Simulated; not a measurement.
# Ni4Hg2P4, r2SCAN with spin-orbit coupling: a self-consistent calculation at fixed positions

Program: an electronic-structure code (development build), plane waves with its own PAW datasets. The cell is a known structure type with other elements put in, at an estimated volume. It was generated, and needn't be a real material.

## Input

Lengths are in Å, energies in eV and positions fractional. Keys for the starting density, mixing and convergence are left out.

```yaml
crystal:
  lattice:
    - [2.996757, 0.0, 0.0]
    - [1.498379, -5.264742, 0.0]
    - [0.0, 0.0, -10.387721]
  atoms:
    - { symbol: Ni, position: [0.22403, 0.55194, 0.75] }
    - { symbol: Ni, position: [0.77597, 0.44806, 0.25] }
    - { symbol: Ni, position: [0.0, 0.0, 0.0] }
    - { symbol: Ni, position: [0.0, 0.0, 0.5] }
    - { symbol: Hg, position: [0.47665, 0.0467, 0.75] }
    - { symbol: Hg, position: [0.52335, 0.9533, 0.25] }
    - { symbol: P, position: [0.20138, 0.59724, 0.95605] }
    - { symbol: P, position: [0.79862, 0.40276, 0.45605] }
    - { symbol: P, position: [0.79862, 0.40276, 0.04395] }
    - { symbol: P, position: [0.20138, 0.59724, 0.54395] }
kpoints:
  mp_grid: { grid: [6, 4, 2], shift: [0.0, 0.5, 0.0] }
magnetization:
  noncollinear: true
  spin_orbit: true
scf:
  occupations: { method: fermi_dirac }
hamiltonian:
  pseudopotentials: { kind: paw_fr }
  xc: r2scan
basis:
  ecutwfc: 500
```

## Result

- Free energy: -54015.0874 eV per cell, -5401.5087 eV per atom (its zero depends on the PAW datasets)
- Energy extrapolated to zero smearing: -54014.9714 eV per cell
- Valence electrons: 132
- k-points at the start of the run: 24
- Spin: spinor wavefunctions, with every site's spin moment under 0.01 μB

Electrons near each atom are the smooth valence density's integral over a sphere (radii in Å: Ni 1.38, Hg 1.40, P 1.39). The spheres may overlap, only waves up to 11 Å⁻¹ are summed, and the values aren't ionic charges.

| Atom | Electrons |
|---|---|
| Ni 1 | 17.77 |
| Ni 2 | 17.77 |
| Ni 3 | 17.69 |
| Ni 4 | 17.69 |
| Hg 5 | 18.53 |
| Hg 6 | 18.53 |
| P 7 | 5.50 |
| P 8 | 5.50 |
| P 9 | 5.50 |
| P 10 | 5.50 |

Long-wave Fourier components of the smooth valence density, as its integral over the cell times exp(-iG·r), in electrons:

| h k l | d, Å | Re | Im |
|---|---|---|---|
| 0 1 0 | 5.265 | 22.3 | 0.00 |
| 0 0 2 | 5.194 | -21.6 | 0.00 |
| 0 1 1 | 4.696 | -2.79 | 0.00 |
| 0 1 -1 | 4.696 | 2.79 | 0.00 |
| 0 1 2 | 3.697 | 23.0 | 0.00 |
| 0 1 -2 | 3.697 | 23.0 | 0.00 |
| 0 1 3 | 2.893 | -1.11 | 0.00 |
| 0 1 -3 | 2.893 | 1.11 | 0.00 |
| 1 0 0 | 2.882 | 9.22 | 0.00 |
| 1 1 0 | 2.882 | 9.22 | 0.00 |
| 1 0 1 | 2.777 | 30.9 | 0.00 |
| 1 0 -1 | 2.777 | -30.9 | 0.00 |
| 1 1 1 | 2.777 | -30.9 | 0.00 |
| 1 1 -1 | 2.777 | 30.9 | 0.00 |

This state isn't known to be the ground state.
